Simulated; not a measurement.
# Yb2Ge2K2S8, r2SCAN: a self-consistent calculation at fixed positions

Program: an electronic-structure code (development build), plane waves with its own PAW datasets. The cell is a known structure type with other elements put in, at an estimated volume. It was generated, and needn't be a real material.

## Input

Lengths are in Å, energies in eV and positions fractional. Keys for the starting density, mixing and convergence are left out.

```yaml
crystal:
  lattice:
    - [6.350589, 0.0, 0.0]
    - [0.0, 6.486185, 0.0]
    - [-2.565501, 0.0, 7.990592]
  atoms:
    - { symbol: Yb, position: [0.2698, 0.96425, 0.94753] }
    - { symbol: Yb, position: [0.7302, 0.46425, 0.05247] }
    - { symbol: Ge, position: [0.72077, 0.99863, 0.82084] }
    - { symbol: Ge, position: [0.27923, 0.49863, 0.17916] }
    - { symbol: K, position: [0.2329, 0.9821, 0.4361] }
    - { symbol: K, position: [0.7671, 0.4821, 0.5639] }
    - { symbol: S, position: [0.4741, 0.2375, 0.7753] }
    - { symbol: S, position: [0.5259, 0.7375, 0.2247] }
    - { symbol: S, position: [0.4843, 0.228, 0.2084] }
    - { symbol: S, position: [0.5157, 0.728, 0.7916] }
    - { symbol: S, position: [0.9208, 0.0008, 0.6589] }
    - { symbol: S, position: [0.0792, 0.5008, 0.3411] }
    - { symbol: S, position: [0.0729, 0.5567, 0.927] }
    - { symbol: S, position: [0.9271, 0.0567, 0.073] }
kpoints:
  mp_grid: { grid: [3, 3, 3], shift: [0.5, 0.5, 0.5] }
magnetization:
  spin_polarized: false
scf:
  occupations: { method: fermi_dirac }
  lower_state_search: standard
hamiltonian:
  pseudopotentials: { kind: paw }
  xc: r2scan
basis:
  ecutwfc: 500
```

## Result

- Free energy: -46566.6785 eV per cell, -3326.1913 eV per atom (its zero depends on the PAW datasets)
- Energy extrapolated to zero smearing: -46566.4234 eV per cell
- Valence electrons: 142
- k-points at the start of the run: 10
- Spin: not polarised

Electrons near each atom are the smooth valence density's integral over a sphere (radii in Å: Yb 1.40, Ge 1.40, K 1.40, S 1.32). The spheres may overlap, only waves up to 11 Å⁻¹ are summed, and the values aren't ionic charges.

| Atom | Electrons |
|---|---|
| Yb 1 | 21.94 |
| Yb 2 | 21.94 |
| Ge 3 | 13.76 |
| Ge 4 | 13.76 |
| K 5 | 7.84 |
| K 6 | 7.84 |
| S 7 | 5.47 |
| S 8 | 5.47 |
| S 9 | 5.48 |
| S 10 | 5.48 |
| S 11 | 5.46 |
| S 12 | 5.46 |
| S 13 | 5.47 |
| S 14 | 5.47 |

Long-wave Fourier components of the smooth valence density, as its integral over the cell times exp(-iG·r), in electrons:

| h k l | d, Å | Re | Im |
|---|---|---|---|
| 0 0 1 | 7.991 | 47.0 | 0.00 |
| 1 0 0 | 6.047 | -10.2 | 0.00 |
| 1 0 -1 | 5.739 | 6.19 | 0.00 |
| 0 1 1 | 5.036 | -3.60 | 32.2 |
| 0 1 -1 | 5.036 | 3.60 | -32.2 |
| 1 1 0 | 4.423 | 9.06 | -21.1 |
| 1 -1 0 | 4.423 | -9.06 | -21.1 |
| 1 1 -1 | 4.298 | 8.20 | -11.0 |
| 1 -1 -1 | 4.298 | -8.20 | -11.0 |
| 1 0 1 | 4.238 | -21.9 | 0.00 |
| 0 0 2 | 3.995 | 12.1 | 0.00 |
| 1 0 -2 | 3.932 | -6.09 | 0.00 |
| 1 1 1 | 3.548 | 6.22 | -15.2 |
| 1 -1 1 | 3.548 | -6.22 | -15.2 |

This state isn't known to be the ground state.
